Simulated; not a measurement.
# Br6Ni, r2SCAN: a self-consistent calculation at fixed positions

Program: an electronic-structure code (development build), plane waves with its own PAW datasets. The system is an isolated atom, molecule or cluster in a periodic box.

## Input

Lengths are in Å, energies in eV and positions fractional. Keys for the starting density, mixing and convergence are left out.

```yaml
crystal:
  lattice:
    - [14.710898, 0.0, 0.0]
    - [0.0, 15.326392, 0.0]
    - [0.0, 0.0, 14.9726]
  atoms:
    - { symbol: Br, position: [0.577761416, 0.371650878, 0.541474303] }
    - { symbol: Br, position: [0.600144052, 0.507050768, 0.380432743] }
    - { symbol: Br, position: [0.387200495, 0.423529081, 0.416185428] }
    - { symbol: Br, position: [0.612799505, 0.577663938, 0.579910142] }
    - { symbol: Br, position: [0.394741634, 0.495206653, 0.619567257] }
    - { symbol: Ni, position: [0.498281473, 0.501095088, 0.497978558], spin: 2 }
    - { symbol: Br, position: [0.418926828, 0.628349122, 0.456040572] }
kpoints:
  mp_grid: { grid: [1, 1, 1], shift: [0.0, 0.0, 0.0] }
magnetization:
  spin_polarized: true
scf:
  occupations: { method: fermi_dirac, width: 0.045 }
hamiltonian:
  pseudopotentials: { kind: paw }
  xc: r2scan
basis:
  ecutwfc: 500
```

## Result

- Free energy: -22601.7693 eV per cell, -3228.8242 eV per atom (its zero depends on the PAW datasets)
- Energy extrapolated to zero smearing: -22601.7268 eV per cell
- Valence electrons: 60
- k-points at the start of the run: 1
- Spin: collinear
- Total spin moment of the cell: about 2.0 μB

Electrons near each atom are the smooth valence density's integral over a sphere (radii in Å: Br 1.40, Ni 1.38). The spheres may overlap, only waves up to 11 Å⁻¹ are summed, and the values aren't ionic charges. The spin moments are the program's own, from other spheres that don't overlap.

| Atom | Electrons | Spin moment, μB |
|---|---|---|
| Br 1 | 5.92 | 0.23 |
| Br 2 | 5.95 | 0.22 |
| Br 3 | 5.94 | 0.21 |
| Br 4 | 5.92 | 0.23 |
| Br 5 | 5.93 | 0.23 |
| Ni 6 | 17.84 | -0.08 |
| Br 7 | 5.94 | 0.22 |

Long-wave Fourier components of the smooth valence density, as its integral over the cell times exp(-iG·r), in electrons:

| h k l | d, Å | Re | Im |
|---|---|---|---|
| 0 1 0 | 15.326 | -52.6 | 0.26 |
| 0 0 1 | 14.973 | -52.4 | -0.46 |
| 1 0 0 | 14.711 | -50.6 | -0.49 |
| 0 1 1 | 10.710 | 45.6 | 0.17 |
| 0 1 -1 | 10.710 | 45.9 | -0.65 |
| 1 1 0 | 10.613 | 44.8 | 0.28 |
| 1 -1 0 | 10.613 | 44.2 | 0.64 |
| 1 0 1 | 10.493 | 44.1 | 0.84 |
| 1 0 -1 | 10.493 | 45.1 | -0.11 |
| 1 1 1 | 8.659 | -40.5 | -0.61 |
| 1 1 -1 | 8.659 | -39.2 | 0.25 |
| 1 -1 1 | 8.659 | -38.8 | -0.95 |
| 1 -1 -1 | 8.659 | -38.3 | -0.07 |
| 0 2 0 | 7.663 | 35.5 | -0.45 |

This state isn't known to be the ground state.
